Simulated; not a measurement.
# U4Pd12, r2SCAN: a self-consistent calculation at fixed positions

Program: an electronic-structure code (development build), plane waves with its own PAW datasets. The cell matches entry 2310208 of the Crystallography Open Database, at 1.048 times its volume per atom.

## Input

Lengths are in Å, energies in eV and positions fractional. Keys for the starting density, mixing and convergence are left out.

```yaml
crystal:
  lattice:
    - [5.8607961, 0.0, 0.0]
    - [-2.93039805, 5.07559774, 0.0]
    - [0.0, 0.0, 9.79339129]
  atoms:
    - { symbol: U, position: [0.3333, 0.6667, 0.25] }
    - { symbol: U, position: [0.6666, 0.3333, 0.75] }
    - { symbol: U, position: [0.0, 0.0, 0.0] }
    - { symbol: U, position: [0.0, 0.0, 0.5] }
    - { symbol: Pd, position: [0.5, 0.0, 0.0] }
    - { symbol: Pd, position: [0.5, 0.5, 0.5] }
    - { symbol: Pd, position: [0.0, 0.5, 0.0] }
    - { symbol: Pd, position: [0.5, 0.0, 0.5] }
    - { symbol: Pd, position: [0.5, 0.5, 0.0] }
    - { symbol: Pd, position: [0.0, 0.5, 0.5] }
    - { symbol: Pd, position: [0.833, 0.666, 0.25] }
    - { symbol: Pd, position: [0.167, 0.833, 0.75] }
    - { symbol: Pd, position: [0.334, 0.167, 0.25] }
    - { symbol: Pd, position: [0.167, 0.334, 0.75] }
    - { symbol: Pd, position: [0.833, 0.167, 0.25] }
    - { symbol: Pd, position: [0.666, 0.833, 0.75] }
kpoints:
  mp_grid: { grid: [4, 4, 2], shift: [0.0, 0.0, 0.0] }
magnetization:
  spin_polarized: false
scf:
  occupations: { method: methfessel_paxton, width: 0.1112 }
  lower_state_search: standard
hamiltonian:
  pseudopotentials: { kind: paw }
  xc: r2scan
basis:
  ecutwfc: 500
```

## Result

- Free energy: -140231.5725 eV per cell, -8764.4733 eV per atom (its zero depends on the PAW datasets)
- Energy extrapolated to zero smearing: -140231.5685 eV per cell
- Valence electrons: 272
- k-points at the start of the run: 14
- Spin: not polarised

Electrons near each atom are the smooth valence density's integral over a sphere (radii in Å: U 1.40, Pd 1.40). The spheres may overlap, only waves up to 11 Å⁻¹ are summed, and the values aren't ionic charges.

| Atom | Electrons |
|---|---|
| U 1 | 10.90 |
| U 2 | 10.90 |
| U 3 | 10.89 |
| U 4 | 10.89 |
| Pd 5 | 17.36 |
| Pd 6 | 17.36 |
| Pd 7 | 17.36 |
| Pd 8 | 17.36 |
| Pd 9 | 17.36 |
| Pd 10 | 17.36 |
| Pd 11 | 17.36 |
| Pd 12 | 17.36 |
| Pd 13 | 17.36 |
| Pd 14 | 17.36 |
| Pd 15 | 17.36 |
| Pd 16 | 17.36 |

Long-wave Fourier components of the smooth valence density, as the integral over the cell of the density times exp(-iG·r), in electrons:

| h k l | d, Å | Re | Im |
|---|---|---|---|
| 1 0 0 | 5.076 | -5.75 | 0.00 |
| 1 -1 0 | 5.076 | -5.75 | 0.00 |
| 0 1 0 | 5.076 | -5.74 | 0.00 |
| 0 0 2 | 4.897 | -0.04 | 0.00 |
| 1 0 1 | 4.506 | 10.2 | 0.00 |
| 1 0 -1 | 4.506 | -10.2 | 0.00 |
| 1 -1 1 | 4.506 | -10.2 | 0.00 |
| 1 -1 -1 | 4.506 | 10.2 | 0.00 |
| 0 1 1 | 4.506 | -10.2 | 0.00 |
| 0 1 -1 | 4.506 | 10.2 | 0.00 |
| 1 0 2 | 3.524 | -18.5 | 0.00 |
| 1 0 -2 | 3.524 | -18.5 | 0.00 |
| 1 -1 2 | 3.524 | -18.5 | 0.00 |
| 1 -1 -2 | 3.524 | -18.5 | 0.00 |

This state isn't known to be the ground state.
